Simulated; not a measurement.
# ZnCs2F6Mo, PBEsol: a self-consistent calculation at fixed positions

Program: an electronic-structure code (development build), plane waves with its own PAW datasets. The cell is a slab in vacuum. It was generated, and needn't be a real material.

## Input

Lengths are in Å, energies in eV and positions fractional. Keys for the starting density, mixing and convergence are left out.

```yaml
crystal:
  lattice:
    - [6.441163, 0.0, 0.0]
    - [-0.055427, 9.166887, 0.0]
    - [0.0, 0.0, 19.10728461]
  atoms:
    - { symbol: Zn, position: [0.105627, 0.597119, 0.44885647] }
    - { symbol: Cs, position: [0.634258, 0.38009, 0.44694416] }
    - { symbol: Cs, position: [0.607242, 0.852896, 0.4486827] }
    - { symbol: F, position: [0.143626, 0.342223, 0.46605317] }
    - { symbol: F, position: [0.340001, 0.130763, 0.53467011] }
    - { symbol: F, position: [0.113281, 0.877123, 0.45341768] }
    - { symbol: F, position: [0.408453, 0.603745, 0.54363675] }
    - { symbol: F, position: [0.842434, 0.624918, 0.55514349] }
    - { symbol: F, position: [0.859036, 0.114602, 0.52063972] }
    - { symbol: Mo, position: [0.08903, 0.077788, 0.44485651] }
kpoints:
  mp_grid: { grid: [3, 2, 1], shift: [0.0, 0.0, 0.0] }
magnetization:
  spin_polarized: false
scf:
  occupations: { method: fermi_dirac, width: 0.0275 }
  lower_state_search: "off"
hamiltonian:
  pseudopotentials: { kind: paw }
  xc: pbesol
efield:
  axis: 3
  dipole_correction: true
  amplitude: 0.002
basis:
  ecutwfc: 420
```

## Result

- Free energy: -24145.9334 eV per cell, -2414.5933 eV per atom (its zero depends on the PAW datasets)
- Energy extrapolated to zero smearing: -24145.8954 eV per cell
- Valence electrons: 86
- k-points at the start of the run: 4
- Spin: not polarised

Electrons near each atom are the smooth valence density's integral over a sphere (radii in Å: Zn 1.40, Cs 1.40, F 0.96, Mo 1.40). The spheres may overlap, only waves up to 11 Å⁻¹ are summed, and the values aren't ionic charges.

| Atom | Electrons |
|---|---|
| Zn 1 | 10.68 |
| Cs 2 | 6.66 |
| Cs 3 | 6.65 |
| F 4 | 6.57 |
| F 5 | 6.51 |
| F 6 | 6.70 |
| F 7 | 6.50 |
| F 8 | 6.49 |
| F 9 | 6.57 |
| Mo 10 | 12.42 |

Long-wave Fourier components of the smooth valence density, as its integral over the cell times exp(-iG·r), in electrons:

| h k l | d, Å | Re | Im |
|---|---|---|---|
| 0 0 1 | 19.107 | -81.1 | -10.3 |
| 0 0 2 | 9.554 | 67.6 | 18.1 |
| 0 1 0 | 9.167 | 1.36 | -0.12 |
| 0 1 1 | 8.265 | -2.19 | -2.10 |
| 0 1 -1 | 8.265 | -0.64 | 3.04 |
| 0 1 2 | 6.614 | 2.90 | 3.00 |
| 0 1 -2 | 6.614 | 0.34 | -5.97 |
| 1 0 0 | 6.441 | 16.8 | -12.0 |
| 0 0 3 | 6.369 | -48.7 | -21.8 |
| 1 0 1 | 6.104 | -19.9 | 5.63 |
| 1 0 -1 | 6.104 | -11.9 | 17.4 |
| 1 0 2 | 5.341 | 21.0 | 0.83 |
| 1 0 -2 | 5.341 | 5.81 | -21.3 |
| 1 -1 0 | 5.285 | 8.35 | -0.48 |

This state isn't known to be the ground state.
